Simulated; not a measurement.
# I4Tl2Ag2, r2SCAN: a self-consistent calculation at fixed positions

Program: an electronic-structure code (development build), plane waves with its own PAW datasets. The cell is a known structure type with other elements put in, at an estimated volume, with no exact symmetry. It was generated, and needn't be a real material.

## Input

Lengths are in Å, energies in eV and positions fractional. Keys for the starting density, mixing and convergence are left out.

```yaml
crystal:
  lattice:
    - [-4.21841147, 4.22086766, 3.88208126]
    - [4.24111881, -4.22553978, 3.9118921]
    - [4.24224366, 4.24937197, -3.88716738]
  atoms:
    - { symbol: I, position: [0.703236, 0.192312, 0.876432] }
    - { symbol: I, position: [0.199277, 0.316743, 0.492656] }
    - { symbol: I, position: [0.334972, 0.821551, 0.141397] }
    - { symbol: I, position: [0.840502, 0.645515, 0.503077] }
    - { symbol: Tl, position: [0.258212, 0.276502, 0.02169] }
    - { symbol: Tl, position: [0.786192, 0.760274, 0.008692] }
    - { symbol: Ag, position: [0.264955, 0.73947, 0.497587] }
    - { symbol: Ag, position: [0.743711, 0.228305, 0.505997] }
kpoints:
  mp_grid: { grid: [3, 3, 3], shift: [0.5, 0.0, 0.5] }
magnetization:
  spin_polarized: false
scf:
  occupations: { method: fermi_dirac, width: 0.019 }
  lower_state_search: "off"
hamiltonian:
  pseudopotentials: { kind: paw }
  xc: r2scan
basis:
  ecutwfc: 500
```

## Result

- Free energy: -68241.3123 eV per cell, -8530.1640 eV per atom (its zero depends on the PAW datasets)
- Energy extrapolated to zero smearing: -68241.3123 eV per cell
- Valence electrons: 132
- k-points at the start of the run: 14
- Spin: not polarised

Electrons near each atom are the smooth valence density's integral over a sphere (radii in Å: I 1.40, Tl 1.40, Ag 1.40). The spheres may overlap, only waves up to 11 Å⁻¹ are summed, and the values aren't ionic charges.

| Atom | Electrons |
|---|---|
| I 1 | 15.09 |
| I 2 | 15.09 |
| I 3 | 15.10 |
| I 4 | 15.11 |
| Tl 5 | 11.12 |
| Tl 6 | 11.11 |
| Ag 7 | 17.92 |
| Ag 8 | 17.96 |

Long-wave Fourier components of the smooth valence density, as its integral over the cell times exp(-iG·r), in electrons:

| h k l | d, Å | Re | Im |
|---|---|---|---|
| 0 0 1 | 6.011 | -22.2 | -3.15 |
| 1 -1 0 | 5.977 | -25.8 | 2.13 |
| 0 1 0 | 5.756 | -3.22 | -2.05 |
| 0 1 -1 | 5.739 | 1.34 | 1.26 |
| 1 0 0 | 5.732 | 0.37 | -0.34 |
| 1 0 -1 | 5.723 | 6.10 | 0.68 |
| 1 -1 -1 | 4.242 | 16.3 | 1.88 |
| 1 -1 1 | 4.235 | 18.1 | -1.05 |
| 1 1 -1 | 3.897 | 2.60 | -2.88 |
| 0 1 1 | 3.423 | 30.3 | -0.40 |
| 1 0 1 | 3.416 | -29.3 | 4.65 |
| 0 1 -2 | 3.412 | -31.1 | -2.29 |
| 1 -2 0 | 3.412 | -32.6 | 7.97 |
| 1 0 -2 | 3.410 | 28.7 | -1.28 |

This state isn't known to be the ground state.
